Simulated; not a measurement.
# Au4Se8Na4, a composed functional: a self-consistent calculation at fixed positions

Program: an electronic-structure code (development build), plane waves with its own PAW datasets. The cell is strained, with displaced atoms. It was generated, and needn't be a real material.

## Input

Lengths are in Å, energies in eV and positions fractional. Keys for the starting density, mixing and convergence are left out.

```yaml
crystal:
  lattice:
    - [7.178912, 0.081641, 0.003665]
    - [0.097792, 8.372889, -0.061679]
    - [-1.810437, -0.068414, 6.566942]
  atoms:
    - { symbol: Au, position: [0.228504, 0.620709, 0.992388] }
    - { symbol: Au, position: [0.738577, 0.13012, 0.472274] }
    - { symbol: Au, position: [0.807358, 0.356935, 0.996224] }
    - { symbol: Au, position: [0.182195, 0.864779, 0.491166] }
    - { symbol: Se, position: [0.402894, 0.77068, 0.259555] }
    - { symbol: Se, position: [0.605416, 0.335722, 0.257229] }
    - { symbol: Se, position: [0.596026, 0.185641, 0.775118] }
    - { symbol: Se, position: [0.408331, 0.637493, 0.768055] }
    - { symbol: Na, position: [0.280131, 0.376439, 0.510442] }
    - { symbol: Na, position: [0.760612, 0.903965, 0.998864] }
    - { symbol: Na, position: [0.715552, 0.635802, 0.494155] }
    - { symbol: Na, position: [0.281445, 0.110163, 0.011633] }
    - { symbol: Se, position: [0.002565, 0.587632, 0.194862] }
    - { symbol: Se, position: [0.003752, 0.093787, 0.293834] }
    - { symbol: Se, position: [0.987892, 0.368214, 0.795785] }
    - { symbol: Se, position: [0.969937, 0.947704, 0.681012] }
kpoints:
  mp_grid: { grid: [3, 2, 3], shift: [0.0, 0.5, 0.0] }
magnetization:
  spin_polarized: false
scf:
  occupations: { method: gaussian, width: 0.0176 }
  lower_state_search: "off"
hamiltonian:
  pseudopotentials: { kind: paw }
  xc: { exchange: r2scan, correlation: pbe }
basis:
  ecutwfc: 500
```

## Result

- Free energy: -102428.2056 eV per cell, -6401.7629 eV per atom (its zero depends on the PAW datasets)
- Energy extrapolated to zero smearing: -102428.2056 eV per cell
- Valence electrons: 240
- k-points at the start of the run: 9
- Spin: not polarised

Electrons near each atom are the smooth valence density's integral over a sphere (radii in Å: Au 1.40, Se 1.40, Na 1.40). The spheres may overlap, only waves up to 11 Å⁻¹ are summed, and the values aren't ionic charges.

| Atom | Electrons |
|---|---|
| Au 1 | 18.16 |
| Au 2 | 18.06 |
| Au 3 | 18.29 |
| Au 4 | 17.90 |
| Se 5 | 15.23 |
| Se 6 | 15.24 |
| Se 7 | 15.21 |
| Se 8 | 15.20 |
| Na 9 | 8.23 |
| Na 10 | 8.22 |
| Na 11 | 8.25 |
| Na 12 | 8.19 |
| Se 13 | 15.14 |
| Se 14 | 15.07 |
| Se 15 | 15.43 |
| Se 16 | 15.27 |

Long-wave Fourier components of the smooth valence density, as the integral over the cell of the density times exp(-iG·r), in electrons:

| h k l | d, Å | Re | Im |
|---|---|---|---|
| 0 1 0 | 8.371 | -4.19 | -8.56 |
| 1 0 0 | 6.921 | 20.2 | 4.85 |
| 0 0 1 | 6.567 | 1.66 | -3.69 |
| 1 0 -1 | 5.555 | 2.73 | -1.02 |
| 1 1 0 | 5.383 | 63.6 | 6.25 |
| 1 -1 0 | 5.286 | -42.4 | 11.4 |
| 0 1 -1 | 5.204 | -42.4 | -5.18 |
| 0 1 1 | 5.130 | -26.8 | -3.38 |
| 1 1 -1 | 4.688 | -9.91 | -2.59 |
| 1 -1 -1 | 4.572 | -12.6 | 2.11 |
| 1 0 1 | 4.236 | 0.60 | -3.02 |
| 0 2 0 | 4.185 | -11.7 | -10.8 |
| 1 1 1 | 3.782 | -31.9 | -6.30 |
| 1 -1 1 | 3.777 | -42.2 | 11.5 |

This state isn't known to be the ground state.
